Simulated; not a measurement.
# O3PbTi, HSE06: a self-consistent calculation at fixed positions

Program: an electronic-structure code (development build), plane waves with its own PAW datasets. The cell is strained, with displaced atoms. It was generated, and needn't be a real material.

## Input

Lengths are in Å, energies in eV and positions fractional. Keys for the starting density, mixing and convergence are left out.

```yaml
crystal:
  lattice:
    - [3.70660511, 0.01452172, 0.04770349]
    - [0.01452172, 3.80784461, -0.08724673]
    - [0.05052496, -0.09240702, 3.94607306]
  atoms:
    - { symbol: O, position: [0.51517271, 0.98451671, 0.61629536] }
    - { symbol: O, position: [0.02435223, 0.52217984, 0.6228422] }
    - { symbol: O, position: [0.50517892, 0.48198311, 0.12422451] }
    - { symbol: Pb, position: [0.94221049, 0.01034423, 0.01288228] }
    - { symbol: Ti, position: [0.50772224, 0.51661896, 0.52014551], spin: 1.0 }
kpoints:
  mp_grid: { grid: [3, 3, 3], shift: [0, 0, 0] }
magnetization:
  spin_polarized: true
scf:
  occupations: { method: fermi_dirac }
hamiltonian:
  pseudopotentials: { kind: paw }
  xc: hse06
basis:
  ecutwfc: 420
```

## Result

The hybrid ran on the mesh above. Its free energy and density were then corrected to a 5×5×5 mesh, by adding the change that a PBE run showed between the two meshes.

- Free energy: -16113.3609 eV per cell, -3222.6722 eV per atom (its zero depends on the PAW datasets)
- Valence electrons: 44
- k-points at the start of the run: 14
- Spin: collinear, with every site's spin moment under 0.01 μB

Electrons near each atom are the smooth valence density's integral over a sphere (radii in Å: O 0.95, Pb 1.40, Ti 1.40). The spheres may overlap, only waves up to 11 Å⁻¹ are summed, and the values aren't ionic charges.

| Atom | Electrons |
|---|---|
| O 1 | 5.85 |
| O 2 | 5.86 |
| O 3 | 5.99 |
| Pb 4 | 11.98 |
| Ti 5 | 13.44 |

Long-wave Fourier components of the smooth valence density, as the integral over the cell of the density times exp(-iG·r), in electrons:

| h k l | d, Å | Re | Im |
|---|---|---|---|
| 0 0 1 | 3.942 | -3.11 | 3.69 |
| 0 1 0 | 3.805 | -4.25 | 0.93 |
| 1 0 0 | 3.706 | -4.89 | 3.41 |
| 0 1 -1 | 2.803 | 11.7 | -3.72 |
| 1 0 1 | 2.736 | 10.5 | 4.01 |
| 0 1 1 | 2.676 | 8.79 | -0.75 |
| 1 1 0 | 2.666 | 8.70 | 2.43 |
| 1 0 -1 | 2.666 | 9.34 | 0.56 |
| 1 -1 0 | 2.643 | 8.27 | 3.32 |
| 1 -1 1 | 2.249 | 6.20 | -6.15 |
| 1 1 -1 | 2.223 | 7.37 | 8.77 |
| 1 1 1 | 2.194 | 6.68 | -5.10 |
| 1 -1 -1 | 2.146 | 7.17 | 7.51 |
| 0 0 2 | 1.971 | 9.02 | -10.9 |

This state isn't known to be the ground state. A hybrid can settle in a wrong state on a partly filled d or f shell, so these values are doubtful.
